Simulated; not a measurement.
# P2Ca2Br2, r2SCAN: a self-consistent calculation at fixed positions

Program: an electronic-structure code (development build), plane waves with its own PAW datasets. The cell is a known structure type with other elements put in, at an estimated volume. It was generated, and needn't be a real material.

## Input

Lengths are in Å, energies in eV and positions fractional. Keys for the starting density, mixing and convergence are left out.

```yaml
crystal:
  lattice:
    - [4.575219, 0.0, 0.0]
    - [-2.287609, 3.96226, 0.0]
    - [0.0, 0.0, 8.54027]
  atoms:
    - { symbol: P, position: [0.3333, 0.6667, 0.25] }
    - { symbol: P, position: [0.6666, 0.3333, 0.75] }
    - { symbol: Ca, position: [0.0, 0.0, 0.0] }
    - { symbol: Ca, position: [0.0, 0.0, 0.5] }
    - { symbol: Br, position: [0.3333, 0.6667, 0.75] }
    - { symbol: Br, position: [0.6666, 0.3333, 0.25] }
kpoints:
  mp_grid: { grid: [5, 5, 2], shift: [0.0, 0.0, 0.5] }
magnetization:
  spin_polarized: false
scf:
  occupations: { method: gaussian, width: 0.1581 }
  lower_state_search: "off"
hamiltonian:
  pseudopotentials: { kind: paw }
  xc: r2scan
basis:
  ecutwfc: 500
```

## Result

- Free energy: -10749.1730 eV per cell, -1791.5288 eV per atom (its zero depends on the PAW datasets)
- Energy extrapolated to zero smearing: -10749.1527 eV per cell
- Valence electrons: 44
- k-points at the start of the run: 9
- Spin: not polarised

Electrons near each atom are the smooth valence density's integral over a sphere (radii in Å: P 1.39, Ca 1.40, Br 1.40). The spheres may overlap, only waves up to 11 Å⁻¹ are summed, and the values aren't ionic charges.

| Atom | Electrons |
|---|---|
| P 1 | 4.31 |
| P 2 | 4.31 |
| Ca 3 | 8.25 |
| Ca 4 | 8.25 |
| Br 5 | 6.13 |
| Br 6 | 6.13 |

Long-wave Fourier components of the smooth valence density, as its integral over the cell times exp(-iG·r), in electrons:

| h k l | d, Å | Re | Im |
|---|---|---|---|
| 0 0 2 | 4.270 | -1.10 | 0.00 |
| 0 1 0 | 3.962 | 6.37 | 0.00 |
| 1 0 0 | 3.962 | 6.36 | 0.00 |
| 1 -1 0 | 3.962 | 6.36 | 0.00 |
| 0 1 1 | 3.594 | -2.08 | 0.00 |
| 0 1 -1 | 3.594 | 2.08 | 0.00 |
| 1 0 1 | 3.594 | 2.08 | 0.00 |
| 1 0 -1 | 3.594 | -2.08 | 0.00 |
| 1 -1 1 | 3.594 | -2.08 | 0.00 |
| 1 -1 -1 | 3.594 | 2.08 | 0.00 |
| 0 1 2 | 2.905 | 15.0 | 0.00 |
| 0 1 -2 | 2.905 | 15.0 | 0.00 |
| 1 0 2 | 2.905 | 15.0 | 0.00 |
| 1 0 -2 | 2.905 | 15.0 | 0.00 |

This state isn't known to be the ground state.
